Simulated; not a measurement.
# Te6K3, r2SCAN: a self-consistent calculation at fixed positions

Program: an electronic-structure code (development build), plane waves with its own PAW datasets. The cell is a known structure type with other elements put in, then strained and with its atoms displaced. It was generated, and needn't be a real material.

## Input

Lengths are in Å, energies in eV and positions fractional. Keys for the starting density, mixing and convergence are left out.

```yaml
crystal:
  lattice:
    - [0.035377, 4.282848, -0.121118]
    - [10.663207, -2.053128, -0.022363]
    - [0.125192, 0.161431, -5.714672]
  atoms:
    - { symbol: Te, position: [0.461277, 0.913418, 0.243338] }
    - { symbol: Te, position: [0.532954, 0.083145, 0.776346] }
    - { symbol: Te, position: [0.878021, 0.759632, 0.712656] }
    - { symbol: Te, position: [0.128393, 0.24225, 0.287658] }
    - { symbol: K, position: [0.990484, 0.994844, 0.499764] }
    - { symbol: K, position: [0.341886, 0.676578, 0.991401] }
    - { symbol: K, position: [0.638356, 0.321488, 0.013616] }
    - { symbol: Te, position: [0.77451, 0.561076, 0.242678] }
    - { symbol: Te, position: [0.209081, 0.440001, 0.764344] }
kpoints:
  mp_grid: { grid: [4, 2, 3], shift: [0.5, 0.0, 0.5] }
magnetization:
  spin_polarized: false
scf:
  occupations: { method: fermi_dirac }
  lower_state_search: "off"
hamiltonian:
  pseudopotentials: { kind: paw }
  xc: r2scan
basis:
  ecutwfc: 500
```

## Result

- Free energy: -46589.0756 eV per cell, -5176.5640 eV per atom (its zero depends on the PAW datasets)
- Energy extrapolated to zero smearing: -46588.9193 eV per cell
- Valence electrons: 123
- k-points at the start of the run: 12
- Spin: not polarised

Electrons near each atom are the smooth valence density's integral over a sphere (radii in Å: Te 1.40, K 1.40). The spheres may overlap, only waves up to 11 Å⁻¹ are summed, and the values aren't ionic charges.

| Atom | Electrons |
|---|---|
| Te 1 | 14.08 |
| Te 2 | 14.05 |
| Te 3 | 14.09 |
| Te 4 | 14.08 |
| K 5 | 8.31 |
| K 6 | 8.24 |
| K 7 | 8.26 |
| Te 8 | 14.03 |
| Te 9 | 14.03 |

Long-wave Fourier components of the smooth valence density, as its integral over the cell times exp(-iG·r), in electrons:

| h k l | d, Å | Re | Im |
|---|---|---|---|
| 0 1 0 | 10.676 | 0.63 | 0.60 |
| 0 0 1 | 5.707 | 5.66 | -0.46 |
| 0 2 0 | 5.338 | 3.97 | 0.82 |
| 0 1 1 | 5.095 | -16.4 | -0.98 |
| 0 1 -1 | 4.973 | -9.43 | -1.44 |
| 1 0 0 | 4.206 | -2.71 | -0.60 |
| 1 -1 0 | 4.182 | -0.23 | -0.34 |
| 0 2 1 | 3.956 | -3.73 | -0.85 |
| 0 2 -1 | 3.843 | -8.51 | -2.00 |
| 1 1 0 | 3.691 | -25.1 | 0.67 |
| 1 -2 0 | 3.642 | -21.9 | 0.05 |
| 0 3 0 | 3.558 | 4.05 | 0.90 |
| 1 0 1 | 3.489 | -15.7 | 0.68 |
| 1 -1 1 | 3.455 | -17.6 | -1.44 |

This state isn't known to be the ground state.
